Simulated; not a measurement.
# Bi2O4ClGd, r2SCAN +U: a self-consistent calculation at fixed positions

Program: an electronic-structure code (development build), plane waves with its own PAW datasets. The cell matches entry 1526493 of the Crystallography Open Database, at 0.991 times its volume per atom.

## Input

Lengths are in Å, energies in eV and positions fractional. Keys for the starting density, mixing and convergence are left out.

```yaml
crystal:
  lattice:
    - [3.86362749, 0.0, 0.0]
    - [0.0, 3.86362749, 0.0]
    - [0.0, 0.0, 8.89397918]
  atoms:
    - { symbol: Bi, position: [0.5, 0.5, 0.7176] }
    - { symbol: Bi, position: [0.5, 0.5, 0.2824] }
    - { symbol: O, position: [0.5, 0.0, 0.843] }
    - { symbol: O, position: [0.0, 0.5, 0.843] }
    - { symbol: O, position: [0.5, 0.0, 0.157] }
    - { symbol: O, position: [0.0, 0.5, 0.157] }
    - { symbol: Cl, position: [0.0, 0.0, 0.5] }
    - { symbol: Gd, position: [0.0, 0.0, 0.0] }
kpoints:
  mp_grid: { grid: [5, 5, 2], shift: [0.5, 0.5, 0.0] }
magnetization:
  spin_polarized: false
scf:
  occupations: { method: cold, width: 0.0212 }
hamiltonian:
  pseudopotentials: { kind: paw }
  xc: r2scan
  hubbard:
    projectors: all-electron-ortho-atomic
    sites: [{ species: Gd, l: f, u_eff: 3.52 }]
total_charge: -2
basis:
  ecutwfc: 500
```

## Result

- Free energy: -37498.9948 eV per cell, -4687.3743 eV per atom (its zero depends on the PAW datasets)
- Energy extrapolated to zero smearing: -37498.9946 eV per cell
- Valence electrons: 81
- k-points at the start of the run: 26 (the crystal's symmetry wasn't imposed)
- Spin: not polarised

Electrons near each atom are the smooth valence density's integral over a sphere (radii in Å: Bi 1.40, O 0.95, Cl 1.28, Gd 1.40). The spheres may overlap, only waves up to 11 Å⁻¹ are summed, and the values aren't ionic charges.

| Atom | Electrons |
|---|---|
| Bi 1 | 12.96 |
| Bi 2 | 12.96 |
| O 3 | 5.78 |
| O 4 | 5.78 |
| O 5 | 5.78 |
| O 6 | 5.78 |
| Cl 7 | 6.32 |
| Gd 8 | 16.24 |

Eigenvalues of the Hubbard occupation matrices (for one spin):

- Gd 8 4f: 0.00 0.01 0.01 0.92 0.98 0.98 0.99

Long-wave Fourier components of the smooth valence density, as its integral over the cell times exp(-iG·r), in electrons:

| h k l | d, Å | Re | Im |
|---|---|---|---|
| 0 0 1 | 8.894 | 17.6 | 0.00 |
| 0 0 2 | 4.447 | -9.11 | 0.00 |
| 0 1 0 | 3.864 | -2.15 | 0.00 |
| 1 0 0 | 3.864 | -2.16 | 0.00 |
| 0 1 1 | 3.544 | 11.7 | 0.00 |
| 0 1 -1 | 3.544 | 11.7 | 0.00 |
| 1 0 1 | 3.544 | 11.7 | 0.00 |
| 1 0 -1 | 3.544 | 11.7 | 0.00 |
| 0 0 3 | 2.965 | -1.80 | 0.00 |
| 0 1 2 | 2.917 | 27.8 | 0.00 |
| 0 1 -2 | 2.917 | 27.8 | 0.00 |
| 1 0 2 | 2.917 | 27.8 | 0.00 |
| 1 0 -2 | 2.917 | 27.8 | 0.00 |
| 1 1 0 | 2.732 | 10.1 | 0.00 |

This state isn't known to be the ground state.
